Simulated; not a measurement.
# Bi4Cd4I4Se8, r2SCAN: a self-consistent calculation at fixed positions

Program: an electronic-structure code (development build), plane waves with its own PAW datasets. The cell is strained, with displaced atoms. It was generated, and needn't be a real material.

## Input

Lengths are in Å, energies in eV and positions fractional. Keys for the starting density, mixing and convergence are left out.

```yaml
crystal:
  lattice:
    - [-0.011454, 8.308798, 0.12103]
    - [7.182184, -2.08653, -0.012327]
    - [0.13781, -0.147341, -9.956198]
  atoms:
    - { symbol: Bi, position: [0.162799, 0.574898, 0.327113] }
    - { symbol: Bi, position: [0.630237, 0.559124, 0.29367] }
    - { symbol: Bi, position: [0.35216, 0.437832, 0.697966] }
    - { symbol: Bi, position: [0.853416, 0.425555, 0.669874] }
    - { symbol: Cd, position: [0.994545, 0.003909, 0.482662] }
    - { symbol: Cd, position: [0.502147, 0.002084, 0.503412] }
    - { symbol: Cd, position: [0.996614, 0.990825, 0.013926] }
    - { symbol: Cd, position: [0.513015, 0.990399, 0.007415] }
    - { symbol: I, position: [0.169586, 0.708334, 0.92894] }
    - { symbol: I, position: [0.673942, 0.697548, 0.926852] }
    - { symbol: I, position: [0.317519, 0.267138, 0.078716] }
    - { symbol: I, position: [0.821476, 0.290179, 0.069955] }
    - { symbol: Se, position: [0.46033, 0.839832, 0.253526] }
    - { symbol: Se, position: [0.963986, 0.836634, 0.25922] }
    - { symbol: Se, position: [0.057424, 0.150941, 0.747319] }
    - { symbol: Se, position: [0.546171, 0.168579, 0.728141] }
    - { symbol: Se, position: [0.18079, 0.72636, 0.535672] }
    - { symbol: Se, position: [0.674002, 0.70802, 0.541288] }
    - { symbol: Se, position: [0.308907, 0.277678, 0.457255] }
    - { symbol: Se, position: [0.803357, 0.276739, 0.464649] }
kpoints:
  mp_grid: { grid: [3, 3, 2], shift: [0.0, 0.5, 0.5] }
magnetization:
  spin_polarized: false
scf:
  occupations: { method: fermi_dirac, width: 0.0131 }
  lower_state_search: "off"
hamiltonian:
  pseudopotentials: { kind: paw }
  xc: r2scan
basis:
  ecutwfc: 500
```

## Result

- Free energy: -156663.0000 eV per cell, -7833.1500 eV per atom (its zero depends on the PAW datasets)
- Energy extrapolated to zero smearing: -156663.0000 eV per cell
- Valence electrons: 336
- k-points at the start of the run: 9
- Spin: not polarised

Electrons near each atom are the smooth valence density's integral over a sphere (radii in Å: Bi 1.40, Cd 1.40, I 1.40, Se 1.40). The spheres may overlap, only waves up to 11 Å⁻¹ are summed, and the values aren't ionic charges.

| Atom | Electrons |
|---|---|
| Bi 1 | 12.79 |
| Bi 2 | 12.59 |
| Bi 3 | 12.63 |
| Bi 4 | 12.83 |
| Cd 5 | 18.62 |
| Cd 6 | 18.65 |
| Cd 7 | 18.57 |
| Cd 8 | 18.54 |
| I 9 | 15.10 |
| I 10 | 15.11 |
| I 11 | 15.12 |
| I 12 | 15.11 |
| Se 13 | 15.03 |
| Se 14 | 15.05 |
| Se 15 | 14.95 |
| Se 16 | 15.03 |
| Se 17 | 15.21 |
| Se 18 | 15.01 |
| Se 19 | 15.02 |
| Se 20 | 15.28 |

Long-wave Fourier components of the smooth valence density, as its integral over the cell times exp(-iG·r), in electrons:

| h k l | d, Å | Re | Im |
|---|---|---|---|
| 0 0 1 | 9.953 | -26.9 | -5.14 |
| 1 0 0 | 7.974 | -2.55 | -0.33 |
| 0 1 0 | 7.179 | 32.0 | 0.48 |
| 1 0 -1 | 6.301 | 2.04 | 2.72 |
| 1 -1 0 | 6.281 | 1.47 | -2.00 |
| 1 0 1 | 6.149 | 0.07 | 0.47 |
| 0 1 1 | 5.854 | 41.3 | -1.22 |
| 0 1 -1 | 5.792 | -14.7 | 8.73 |
| 1 -1 -1 | 5.384 | 3.62 | 2.35 |
| 1 -1 1 | 5.242 | 4.72 | -1.97 |
| 0 0 2 | 4.977 | 63.4 | -5.07 |
| 1 1 0 | 4.719 | 5.18 | -0.46 |
| 1 1 -1 | 4.276 | -2.97 | 0.56 |
| 1 0 -2 | 4.270 | -2.08 | -0.95 |

This state isn't known to be the ground state.
